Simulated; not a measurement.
# BPt3La, BLYP: a self-consistent calculation at fixed positions

Program: an electronic-structure code (development build), plane waves with its own PAW datasets. The cell is a known structure type with other elements put in, at an estimated volume. It was generated, and needn't be a real material.

## Input

Lengths are in Å, energies in eV and positions fractional. Keys for the starting density, mixing and convergence are left out.

```yaml
crystal:
  lattice:
    - [4.316472, 0.0, 0.0]
    - [0.0, 4.316472, 0.0]
    - [0.0, 0.0, 4.316472]
  atoms:
    - { symbol: B, position: [0.5, 0.5, 0.5] }
    - { symbol: Pt, position: [0.0, 0.5, 0.5] }
    - { symbol: Pt, position: [0.5, 0.0, 0.5] }
    - { symbol: Pt, position: [0.5, 0.5, 0.0] }
    - { symbol: La, position: [0.0, 0.0, 0.0] }
kpoints:
  mp_grid: { grid: [4, 4, 4], shift: [0.0, 0.0, 0.0] }
magnetization:
  spin_polarized: false
scf:
  occupations: { method: gaussian, width: 0.0808 }
  lower_state_search: "off"
hamiltonian:
  pseudopotentials: { kind: paw }
  xc: blyp
basis:
  ecutwfc: 420
```

## Result

- Free energy: -44075.3555 eV per cell, -8815.0711 eV per atom (its zero depends on the PAW datasets)
- Energy extrapolated to zero smearing: -44075.3428 eV per cell
- Valence electrons: 68
- k-points at the start of the run: 10
- Spin: not polarised

Electrons near each atom are the smooth valence density's integral over a sphere (radii in Å: B 1.15, Pt 1.40, La 1.40). The spheres may overlap, only waves up to 11 Å⁻¹ are summed, and the values aren't ionic charges.

| Atom | Electrons |
|---|---|
| B 1 | 3.32 |
| Pt 2 | 17.22 |
| Pt 3 | 17.22 |
| Pt 4 | 17.22 |
| La 5 | 8.37 |

Long-wave Fourier components of the smooth valence density, as the integral over the cell of the density times exp(-iG·r), in electrons:

| h k l | d, Å | Re | Im |
|---|---|---|---|
| 0 0 1 | 4.316 | -9.48 | 0.00 |
| 0 1 0 | 4.316 | -9.48 | 0.00 |
| 1 0 0 | 4.316 | -9.48 | 0.00 |
| 0 1 1 | 3.052 | -5.58 | 0.00 |
| 0 1 -1 | 3.052 | -5.58 | 0.00 |
| 1 0 1 | 3.052 | -5.58 | 0.00 |
| 1 0 -1 | 3.052 | -5.58 | 0.00 |
| 1 1 0 | 3.052 | -5.58 | 0.00 |
| 1 -1 0 | 3.052 | -5.58 | 0.00 |
| 1 1 1 | 2.492 | 28.5 | 0.00 |
| 1 1 -1 | 2.492 | 28.5 | 0.00 |
| 1 -1 1 | 2.492 | 28.5 | 0.00 |
| 1 -1 -1 | 2.492 | 28.5 | 0.00 |
| 0 0 2 | 2.158 | 24.2 | 0.00 |

This state isn't known to be the ground state.
